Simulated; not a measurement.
# Mo2Cl2, PBE: a self-consistent calculation at fixed positions

Program: an electronic-structure code (development build), plane waves with its own PAW datasets. The cell is a known structure type with other elements put in, at an estimated volume. It was generated, and needn't be a real material.

## Input

Lengths are in Å, energies in eV and positions fractional. Keys for the starting density, mixing and convergence are left out.

```yaml
crystal:
  lattice:
    - [4.688364, 0.0, 0.0]
    - [0.0, 4.688364, 0.0]
    - [0.0, 0.0, 3.826163]
  atoms:
    - { symbol: Mo, position: [0.0, 0.5, 0.5] }
    - { symbol: Mo, position: [0.5, 0.0, 0.5] }
    - { symbol: Cl, position: [0.0, 0.0, 0.0] }
    - { symbol: Cl, position: [0.5, 0.5, 0.0] }
kpoints:
  mp_grid: { grid: [4, 4, 5], shift: [0.5, 0.5, 0.5] }
magnetization:
  spin_polarized: false
scf:
  occupations: { method: fermi_dirac }
  lower_state_search: "off"
hamiltonian:
  pseudopotentials: { kind: paw }
  xc: pbe
basis:
  ecutwfc: 420
```

## Result

- Free energy: -12065.2843 eV per cell, -3016.3211 eV per atom (its zero depends on the PAW datasets)
- Energy extrapolated to zero smearing: -12065.1502 eV per cell
- Valence electrons: 42
- k-points at the start of the run: 9
- Spin: not polarised

Electrons near each atom are the smooth valence density's integral over a sphere (radii in Å: Mo 1.40, Cl 1.28). The spheres may overlap, only waves up to 11 Å⁻¹ are summed, and the values aren't ionic charges.

| Atom | Electrons |
|---|---|
| Mo 1 | 12.12 |
| Mo 2 | 12.12 |
| Cl 3 | 6.11 |
| Cl 4 | 6.11 |

Long-wave Fourier components of the smooth valence density, as its integral over the cell times exp(-iG·r), in electrons:

| h k l | d, Å | Re | Im |
|---|---|---|---|
| 0 0 1 | 3.826 | -9.94 | 0.00 |
| 1 1 0 | 3.315 | -8.98 | 0.00 |
| 1 -1 0 | 3.315 | -8.98 | 0.00 |
| 1 1 1 | 2.506 | 17.5 | 0.00 |
| 1 1 -1 | 2.506 | 17.5 | 0.00 |
| 1 -1 1 | 2.506 | 17.5 | 0.00 |
| 1 -1 -1 | 2.506 | 17.5 | 0.00 |
| 0 2 0 | 2.344 | 15.6 | 0.00 |
| 2 0 0 | 2.344 | 15.6 | 0.00 |
| 0 2 1 | 1.999 | -6.05 | 0.00 |
| 0 2 -1 | 1.999 | -6.05 | 0.00 |
| 2 0 1 | 1.999 | -6.05 | 0.00 |
| 2 0 -1 | 1.999 | -6.05 | 0.00 |
| 0 0 2 | 1.913 | 10.8 | 0.00 |

This state isn't known to be the ground state.
